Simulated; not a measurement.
# Bi2S2Ca, PBE: a self-consistent calculation at fixed positions

Program: an electronic-structure code (development build), plane waves with its own PAW datasets. The cell is a known structure type with other elements put in, then strained and with its atoms displaced. It was generated, and needn't be a real material.

## Input

Lengths are in Å, energies in eV and positions fractional. Keys for the starting density, mixing and convergence are left out.

```yaml
crystal:
  lattice:
    - [3.992476, 0.045173, 0.022908]
    - [-1.957117, 3.434171, 0.007025]
    - [-1.930009, 1.179209, 9.512827]
  atoms:
    - { symbol: Bi, position: [0.404938, 0.6069, 0.202178] }
    - { symbol: Bi, position: [0.610242, 0.404792, 0.813257] }
    - { symbol: S, position: [0.198276, 0.766861, 0.634787] }
    - { symbol: S, position: [0.762741, 0.203472, 0.346856] }
    - { symbol: Ca, position: [0.98131, 0.995853, 0.001409] }
kpoints:
  mp_grid: { grid: [5, 5, 2], shift: [0.0, 0.0, 0.5] }
magnetization:
  spin_polarized: false
scf:
  occupations: { method: fermi_dirac }
  lower_state_search: "off"
hamiltonian:
  pseudopotentials: { kind: paw }
  xc: pbe
basis:
  ecutwfc: 420
```

## Result

- Free energy: -28411.9221 eV per cell, -5682.3844 eV per atom (its zero depends on the PAW datasets)
- Energy extrapolated to zero smearing: -28411.8374 eV per cell
- Valence electrons: 52
- k-points at the start of the run: 25
- Spin: not polarised

Electrons near each atom are the smooth valence density's integral over a sphere (radii in Å: Bi 1.40, S 1.32, Ca 1.40). The spheres may overlap, only waves up to 11 Å⁻¹ are summed, and the values aren't ionic charges.

| Atom | Electrons |
|---|---|
| Bi 1 | 12.92 |
| Bi 2 | 12.87 |
| S 3 | 5.04 |
| S 4 | 5.17 |
| Ca 5 | 8.75 |

Long-wave Fourier components of the smooth valence density, as its integral over the cell times exp(-iG·r), in electrons:

| h k l | d, Å | Re | Im |
|---|---|---|---|
| 0 0 1 | 9.517 | 11.8 | -0.89 |
| 0 0 2 | 4.759 | -11.5 | 1.28 |
| 1 0 0 | 3.471 | -6.94 | 1.60 |
| 0 1 0 | 3.427 | -6.93 | 0.83 |
| 1 -1 -1 | 3.397 | -6.45 | 0.04 |
| 1 0 -1 | 3.379 | 5.62 | 0.44 |
| 0 1 1 | 3.367 | 5.56 | -1.08 |
| 1 -1 0 | 3.332 | 5.36 | 0.34 |
| 0 0 3 | 3.172 | -3.44 | 2.88 |
| 1 0 1 | 3.155 | -4.45 | 2.63 |
| 0 1 -1 | 3.098 | -4.24 | 0.19 |
| 1 -1 -2 | 3.081 | -4.54 | -0.81 |
| 0 1 2 | 2.970 | 25.3 | -1.03 |
| 1 0 -2 | 2.959 | 25.4 | 1.55 |

This state isn't known to be the ground state.
